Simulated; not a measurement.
# O6Ti2B2, PBE: a self-consistent calculation at fixed positions

Program: an electronic-structure code (development build), plane waves with its own PAW datasets. The cell is strained, with displaced atoms. It was generated, and needn't be a real material.

## Input

Lengths are in Å, energies in eV and positions fractional. Keys for the starting density, mixing and convergence are left out.

```yaml
crystal:
  lattice:
    - [2.35788, 4.078913, 0.005466]
    - [-2.359348, 4.079761, 0.005372]
    - [0.00059, -2.712881, 5.042724]
  atoms:
    - { symbol: O, position: [0.953876, 0.244788, 0.742834] }
    - { symbol: O, position: [0.54159, 0.961984, 0.759482] }
    - { symbol: O, position: [0.251087, 0.54515, 0.740294] }
    - { symbol: O, position: [0.045692, 0.742379, 0.246235] }
    - { symbol: O, position: [0.459003, 0.050263, 0.246628] }
    - { symbol: O, position: [0.751515, 0.450225, 0.24847] }
    - { symbol: Ti, position: [0.011495, 0.992564, 0.001639] }
    - { symbol: Ti, position: [0.497834, 0.495647, 0.502227] }
    - { symbol: B, position: [0.246014, 0.257999, 0.752924] }
    - { symbol: B, position: [0.755493, 0.745957, 0.253046] }
kpoints:
  mp_grid: { grid: [5, 5, 4], shift: [0.5, 0.5, 0.0] }
magnetization:
  spin_polarized: false
scf:
  occupations: { method: fermi_dirac }
  lower_state_search: "off"
hamiltonian:
  pseudopotentials: { kind: paw }
  xc: pbe
basis:
  ecutwfc: 420
```

## Result

- Free energy: -8726.3873 eV per cell, -872.6387 eV per atom (its zero depends on the PAW datasets)
- Energy extrapolated to zero smearing: -8726.2190 eV per cell
- Valence electrons: 66
- k-points at the start of the run: 51
- Spin: not polarised

Electrons near each atom are the smooth valence density's integral over a sphere (radii in Å: O 0.95, Ti 1.40, B 1.15). The spheres may overlap, only waves up to 11 Å⁻¹ are summed, and the values aren't ionic charges.

| Atom | Electrons |
|---|---|
| O 1 | 5.89 |
| O 2 | 5.87 |
| O 3 | 5.90 |
| O 4 | 5.90 |
| O 5 | 5.87 |
| O 6 | 5.88 |
| Ti 7 | 11.11 |
| Ti 8 | 11.20 |
| B 9 | 5.12 |
| B 10 | 5.09 |

Long-wave Fourier components of the smooth valence density, as its integral over the cell times exp(-iG·r), in electrons:

| h k l | d, Å | Re | Im |
|---|---|---|---|
| 0 0 1 | 5.046 | 0.05 | 0.01 |
| 0 1 0 | 3.945 | -0.14 | -0.37 |
| 1 0 0 | 3.944 | 0.01 | -0.69 |
| 1 1 -1 | 3.936 | -0.72 | -0.94 |
| 1 1 0 | 3.595 | 9.06 | 0.70 |
| 0 1 -1 | 3.593 | 9.65 | 0.58 |
| 1 0 -1 | 3.592 | 8.28 | 0.08 |
| 0 1 1 | 2.778 | 19.8 | 0.94 |
| 1 0 1 | 2.778 | 19.1 | -0.41 |
| 1 1 -2 | 2.771 | 19.0 | 0.70 |
| 0 0 2 | 2.523 | -13.0 | -1.05 |
| 1 1 1 | 2.434 | -0.23 | -0.12 |
| 0 1 -2 | 2.431 | 0.30 | -0.35 |
| 1 0 -2 | 2.430 | 0.49 | 0.18 |

This state isn't known to be the ground state.
